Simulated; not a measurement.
# Sm2S4Rb2, r2SCAN: a self-consistent calculation at fixed positions

Program: an electronic-structure code (development build), plane waves with its own PAW datasets. The cell matches entry 4030794 of the Crystallography Open Database, at 1.010 times its volume per atom.

## Input

Lengths are in Å, energies in eV and positions fractional. Keys for the starting density, mixing and convergence are left out.

```yaml
crystal:
  lattice:
    - [0.0, 2.40012692, 15.30541982]
    - [4.15714554, 0.0, 0.0]
    - [0.0, -2.40012692, 7.65270991]
  atoms:
    - { symbol: Sm, position: [0.0, 0.5, 0.5], spin: 5.0 }
    - { symbol: Sm, position: [0.5, 0.0, 0.5], spin: 5.0 }
    - { symbol: S, position: [0.2321, 0.0, 0.2321] }
    - { symbol: S, position: [0.7321, 0.5, 0.2321] }
    - { symbol: S, position: [0.2679, 0.5, 0.7679] }
    - { symbol: S, position: [0.7679, 0.0, 0.7679] }
    - { symbol: Rb, position: [0.0, 0.0, 0.0] }
    - { symbol: Rb, position: [0.5, 0.5, 0.0] }
kpoints:
  mp_grid: { grid: [3, 4, 5], shift: [0.5, 0.0, 0.5] }
magnetization:
  spin_polarized: true
scf:
  occupations: { method: fermi_dirac, width: 0.0961 }
hamiltonian:
  pseudopotentials: { kind: paw }
  xc: r2scan
basis:
  ecutwfc: 500
```

## Result

- Free energy: -26711.5927 eV per cell, -3338.9491 eV per atom (its zero depends on the PAW datasets)
- Energy extrapolated to zero smearing: -26711.5822 eV per cell
- Valence electrons: 74
- k-points at the start of the run: 31 (the crystal's symmetry wasn't imposed)
- Spin: collinear
- Total spin moment of the cell: about 10.0 μB

Electrons near each atom are the smooth valence density's integral over a sphere (radii in Å: Sm 1.40, S 1.32, Rb 1.40). The spheres may overlap, only waves up to 11 Å⁻¹ are summed, and the values aren't ionic charges. The spin moments are the program's own, from other spheres that don't overlap.

| Atom | Electrons | Spin moment, μB |
|---|---|---|
| Sm 1 | 13.58 | 5.17 |
| Sm 2 | 13.58 | 5.17 |
| S 3 | 5.38 | -0.12 |
| S 4 | 5.38 | -0.10 |
| S 5 | 5.38 | -0.10 |
| S 6 | 5.38 | -0.12 |
| Rb 7 | 7.48 | -0.01 |
| Rb 8 | 7.48 | -0.01 |

Long-wave Fourier components of the smooth valence density, as its integral over the cell times exp(-iG·r), in electrons:

| h k l | d, Å | Re | Im |
|---|---|---|---|
| 2 0 1 | 7.653 | -20.0 | 0.00 |
| 4 0 2 | 3.826 | 19.9 | 0.00 |
| 1 1 0 | 3.557 | -8.14 | 0.00 |
| 1 -1 0 | 3.557 | -8.14 | 0.00 |
| 0 0 1 | 3.557 | -8.14 | 0.00 |
| 1 1 1 | 3.435 | 16.2 | 0.00 |
| 1 -1 1 | 3.435 | 16.2 | 0.00 |
| 2 0 0 | 3.435 | 16.2 | 0.00 |
| 3 1 1 | 3.050 | 36.1 | 0.00 |
| 3 -1 1 | 3.050 | 36.1 | 0.00 |
| 2 0 2 | 3.050 | 36.1 | 0.00 |
| 3 1 2 | 2.833 | -3.45 | 0.00 |
| 3 -1 2 | 2.833 | -3.46 | 0.00 |
| 4 0 1 | 2.833 | -3.45 | 0.00 |

This state isn't known to be the ground state. An open f shell has many self-consistent states, and a run often ends in a higher one.
